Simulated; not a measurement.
# Be2Sb2, r2SCAN: a self-consistent calculation at fixed positions

Program: an electronic-structure code (development build), plane waves with its own PAW datasets. The cell is a known structure type with other elements put in, at an estimated volume. It was generated, and needn't be a real material.

## Input

Lengths are in Å, energies in eV and positions fractional. Keys for the starting density, mixing and convergence are left out.

```yaml
crystal:
  lattice:
    - [2.026412, 3.509844, 0.0]
    - [-2.026412, 3.509844, 0.0]
    - [0.0, 0.0, 6.572388]
  atoms:
    - { symbol: Be, position: [0.33333, 0.33334, 0.0] }
    - { symbol: Be, position: [0.66666, 0.66667, 0.5] }
    - { symbol: Sb, position: [0.33333, 0.33334, 0.385] }
    - { symbol: Sb, position: [0.66666, 0.66667, 0.885] }
kpoints:
  mp_grid: { grid: [5, 5, 3], shift: [0.0, 0.0, 0.5] }
magnetization:
  spin_polarized: false
scf:
  occupations: { method: gaussian, width: 0.0742 }
  lower_state_search: "off"
hamiltonian:
  pseudopotentials: { kind: paw }
  xc: r2scan
basis:
  ecutwfc: 500
```

## Result

- Free energy: -13183.6453 eV per cell, -3295.9113 eV per atom (its zero depends on the PAW datasets)
- Energy extrapolated to zero smearing: -13183.6440 eV per cell
- Valence electrons: 34
- k-points at the start of the run: 10
- Spin: not polarised

Electrons near each atom are the smooth valence density's integral over a sphere (radii in Å: Be 1.31, Sb 1.40). The spheres may overlap, only waves up to 11 Å⁻¹ are summed, and the values aren't ionic charges.

| Atom | Electrons |
|---|---|
| Be 1 | 1.82 |
| Be 2 | 1.82 |
| Sb 3 | 13.15 |
| Sb 4 | 13.15 |

Long-wave Fourier components of the smooth valence density, as its integral over the cell times exp(-iG·r), in electrons:

| h k l | d, Å | Re | Im |
|---|---|---|---|
| 0 1 0 | 3.510 | -10.7 | 0.00 |
| 1 0 0 | 3.510 | -10.7 | 0.00 |
| 1 1 0 | 3.510 | -10.7 | 0.00 |
| 0 0 2 | 3.286 | 3.73 | 18.9 |
| 0 1 1 | 3.096 | -10.4 | 10.8 |
| 0 1 -1 | 3.096 | 10.4 | 10.8 |
| 1 0 1 | 3.096 | -10.4 | 10.8 |
| 1 0 -1 | 3.096 | 10.4 | 10.8 |
| 1 1 1 | 3.096 | 10.4 | -10.8 |
| 1 1 -1 | 3.096 | -10.4 | -10.8 |
| 0 1 2 | 2.399 | -1.09 | -7.14 |
| 0 1 -2 | 2.399 | -1.09 | 7.14 |
| 1 0 2 | 2.399 | -1.09 | -7.14 |
| 1 0 -2 | 2.399 | -1.09 | 7.14 |

This state isn't known to be the ground state.
